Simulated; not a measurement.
# Er2Ru4, a composed functional: a self-consistent calculation at fixed positions

Program: an electronic-structure code (development build), plane waves with its own PAW datasets. The cell is a known structure type with other elements put in, at an estimated volume. It was generated, and needn't be a real material.

## Input

Lengths are in Å, energies in eV and positions fractional. Keys for the starting density, mixing and convergence are left out.

```yaml
crystal:
  lattice:
    - [0.0, 3.733566, 3.733566]
    - [3.733566, 0.0, 3.733566]
    - [3.733566, 3.733566, 0.0]
  atoms:
    - { symbol: Er, position: [0.0, 0.0, 0.0] }
    - { symbol: Er, position: [0.25, 0.25, 0.25] }
    - { symbol: Ru, position: [0.625, 0.625, 0.625] }
    - { symbol: Ru, position: [0.125, 0.625, 0.625] }
    - { symbol: Ru, position: [0.625, 0.625, 0.125] }
    - { symbol: Ru, position: [0.625, 0.125, 0.625] }
kpoints:
  mp_grid: { grid: [4, 4, 4], shift: [0.0, 0.0, 0.0] }
magnetization:
  spin_polarized: false
scf:
  occupations: { method: cold, width: 0.1425 }
  lower_state_search: "off"
hamiltonian:
  pseudopotentials: { kind: paw }
  xc: { exchange: slater, correlation: pbe }
basis:
  ecutwfc: 420
```

## Result

- Free energy: -46403.6069 eV per cell, -7733.9345 eV per atom (its zero depends on the PAW datasets)
- Energy extrapolated to zero smearing: -46403.6471 eV per cell
- Valence electrons: 108
- k-points at the start of the run: 8
- Spin: not polarised

Electrons near each atom are the smooth valence density's integral over a sphere (radii in Å: Er 1.40, Ru 1.40). The spheres may overlap, only waves up to 11 Å⁻¹ are summed, and the values aren't ionic charges.

| Atom | Electrons |
|---|---|
| Er 1 | 20.13 |
| Er 2 | 20.13 |
| Ru 3 | 15.24 |
| Ru 4 | 15.24 |
| Ru 5 | 15.24 |
| Ru 6 | 15.24 |

Long-wave Fourier components of the smooth valence density, as the integral over the cell of the density times exp(-iG·r), in electrons:

| h k l | d, Å | Re | Im |
|---|---|---|---|
| 0 1 0 | 4.311 | 0.12 | -0.12 |
| 1 0 0 | 4.311 | 0.12 | -0.12 |
| 1 1 1 | 4.311 | 0.12 | 0.12 |
| 0 0 1 | 4.311 | 0.12 | -0.12 |
| 0 1 -1 | 2.640 | 26.4 | 0.00 |
| 1 0 -1 | 2.640 | 26.4 | 0.00 |
| 1 2 1 | 2.640 | 26.4 | 0.00 |
| 1 -1 0 | 2.640 | 26.4 | 0.00 |
| 2 1 1 | 2.640 | 26.4 | 0.00 |
| 1 1 2 | 2.640 | 26.4 | 0.00 |
| 0 2 1 | 2.251 | 21.2 | 21.2 |
| 1 2 0 | 2.251 | 21.2 | 21.2 |
| 2 0 1 | 2.251 | 21.2 | 21.2 |
| 2 1 0 | 2.251 | 21.2 | 21.2 |

This state isn't known to be the ground state. Spin polarisation was switched off, and a magnetic state may lie much lower.
